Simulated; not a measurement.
# Sr3S6Ni, r2SCAN: a self-consistent calculation at fixed positions

Program: an electronic-structure code (development build), plane waves with its own PAW datasets. The cell is a known structure type with other elements put in, at an estimated volume. It was generated, and needn't be a real material.

## Input

Lengths are in Å, energies in eV and positions fractional. Keys for the starting density, mixing and convergence are left out.

```yaml
crystal:
  lattice:
    - [6.4484395, 0.0, 0.0]
    - [-3.22422025, 5.58451378, 0.0]
    - [-3.22422025, 1.86150459, 6.2071715]
  atoms:
    - { symbol: Sr, position: [0.337, 0.663, 0.011] }
    - { symbol: Sr, position: [0.663, 0.337, 0.989] }
    - { symbol: S, position: [0.583, 0.76, 0.741] }
    - { symbol: S, position: [0.24, 0.082, 0.741] }
    - { symbol: S, position: [0.918, 0.417, 0.741] }
    - { symbol: S, position: [0.417, 0.24, 0.259] }
    - { symbol: S, position: [0.76, 0.918, 0.259] }
    - { symbol: S, position: [0.082, 0.583, 0.259] }
    - { symbol: Sr, position: [0.0, 0.0, 0.0] }
    - { symbol: Ni, position: [0.5, 0.5, 0.5] }
kpoints:
  mp_grid: { grid: [4, 4, 3], shift: [0.5, 0.5, 0.5] }
magnetization:
  spin_polarized: false
scf:
  occupations: { method: fermi_dirac, width: 0.0151 }
  lower_state_search: "off"
hamiltonian:
  pseudopotentials: { kind: paw }
  xc: r2scan
basis:
  ecutwfc: 500
```

## Result

- Free energy: -21949.9235 eV per cell, -2194.9924 eV per atom (its zero depends on the PAW datasets)
- Energy extrapolated to zero smearing: -21949.9188 eV per cell
- Valence electrons: 84
- k-points at the start of the run: 24
- Spin: not polarised

Electrons near each atom are the smooth valence density's integral over a sphere (radii in Å: Sr 1.40, S 1.32, Ni 1.38). The spheres may overlap, only waves up to 11 Å⁻¹ are summed, and the values aren't ionic charges.

| Atom | Electrons |
|---|---|
| Sr 1 | 8.38 |
| Sr 2 | 8.38 |
| S 3 | 5.25 |
| S 4 | 5.25 |
| S 5 | 5.25 |
| S 6 | 5.25 |
| S 7 | 5.25 |
| S 8 | 5.25 |
| Sr 9 | 8.39 |
| Ni 10 | 17.03 |

Long-wave Fourier components of the smooth valence density, as its integral over the cell times exp(-iG·r), in electrons:

| h k l | d, Å | Re | Im |
|---|---|---|---|
| 0 0 1 | 6.207 | 5.59 | 0.00 |
| 0 1 0 | 5.349 | -15.8 | 0.00 |
| 1 0 0 | 5.349 | -15.8 | 0.00 |
| 1 -1 -1 | 5.349 | -15.8 | 0.00 |
| 1 0 -1 | 4.789 | 16.2 | 0.00 |
| 0 1 1 | 4.789 | 16.2 | 0.00 |
| 1 -1 0 | 4.789 | 16.2 | 0.00 |
| 0 1 -1 | 3.576 | 13.5 | 0.00 |
| 1 -1 -2 | 3.576 | 13.5 | 0.00 |
| 1 0 1 | 3.576 | 13.5 | 0.00 |
| 1 1 0 | 3.224 | 20.4 | 0.00 |
| 2 -1 -1 | 3.224 | 20.4 | 0.00 |
| 1 -2 -1 | 3.224 | 20.4 | 0.00 |
| 0 0 2 | 3.104 | 11.6 | 0.00 |

This state isn't known to be the ground state.
